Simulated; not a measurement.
# Ce2Co2O8, r2SCAN: a self-consistent calculation at fixed positions

Program: an electronic-structure code (development build), plane waves with its own PAW datasets. The cell is a known structure type with other elements put in, at an estimated volume. It was generated, and needn't be a real material.

## Input

Lengths are in Å, energies in eV and positions fractional. Keys for the starting density, mixing and convergence are left out.

```yaml
crystal:
  lattice:
    - [-3.38880631, 3.38880631, 3.01655212]
    - [3.38880631, -3.38880631, 3.01655212]
    - [3.38880631, 3.38880631, -3.01655212]
  atoms:
    - { symbol: Ce, position: [0.875, 0.125, 0.75] }
    - { symbol: Ce, position: [0.125, 0.875, 0.25] }
    - { symbol: Co, position: [0.625, 0.375, 0.25] }
    - { symbol: Co, position: [0.375, 0.625, 0.75] }
    - { symbol: O, position: [0.27532, 0.20504, 0.07028] }
    - { symbol: O, position: [0.20504, 0.63476, 0.92972] }
    - { symbol: O, position: [0.63476, 0.20504, 0.42972] }
    - { symbol: O, position: [0.20504, 0.27532, 0.57028] }
    - { symbol: O, position: [0.72468, 0.79496, 0.92972] }
    - { symbol: O, position: [0.79496, 0.72468, 0.42972] }
    - { symbol: O, position: [0.36524, 0.79496, 0.57028] }
    - { symbol: O, position: [0.79496, 0.36524, 0.07028] }
kpoints:
  mp_grid: { grid: [4, 4, 4], shift: [0.5, 0.5, 0.5] }
magnetization:
  spin_polarized: false
scf:
  occupations: { method: fermi_dirac }
  lower_state_search: standard
hamiltonian:
  pseudopotentials: { kind: paw }
  xc: r2scan
basis:
  ecutwfc: 500
```

## Result

- Free energy: -27992.6098 eV per cell, -2332.7175 eV per atom (its zero depends on the PAW datasets)
- Energy extrapolated to zero smearing: -27992.5187 eV per cell
- Valence electrons: 106
- k-points at the start of the run: 11
- Spin: not polarised

Electrons near each atom are the smooth valence density's integral over a sphere (radii in Å: Ce 1.40, Co 1.39, O 0.95). The spheres may overlap, only waves up to 11 Å⁻¹ are summed, and the values aren't ionic charges.

| Atom | Electrons |
|---|---|
| Ce 1 | 9.62 |
| Ce 2 | 9.62 |
| Co 3 | 20.82 |
| Co 4 | 20.82 |
| O 5 | 5.90 |
| O 6 | 5.90 |
| O 7 | 5.90 |
| O 8 | 5.90 |
| O 9 | 5.90 |
| O 10 | 5.90 |
| O 11 | 5.90 |
| O 12 | 5.90 |

Long-wave Fourier components of the smooth valence density, as its integral over the cell times exp(-iG·r), in electrons:

| h k l | d, Å | Re | Im |
|---|---|---|---|
| 0 1 0 | 4.506 | -12.6 | 0.00 |
| 0 1 -1 | 4.506 | 12.6 | 0.00 |
| 1 0 0 | 4.506 | -12.6 | 0.00 |
| 1 0 -1 | 4.506 | -12.6 | 0.00 |
| 1 -1 1 | 3.389 | -43.9 | 0.00 |
| 1 -1 -1 | 3.389 | 43.9 | 0.00 |
| 0 1 1 | 2.708 | -21.1 | 0.00 |
| 0 1 -2 | 2.708 | 21.1 | 0.00 |
| 1 0 1 | 2.708 | 21.1 | 0.00 |
| 1 0 -2 | 2.708 | 21.1 | 0.00 |
| 1 -2 0 | 2.708 | 21.1 | 0.00 |
| 1 -2 1 | 2.708 | 21.1 | 0.00 |
| 2 -1 0 | 2.708 | 21.1 | 0.00 |
| 2 -1 -1 | 2.708 | -21.1 | 0.00 |

This state isn't known to be the ground state.
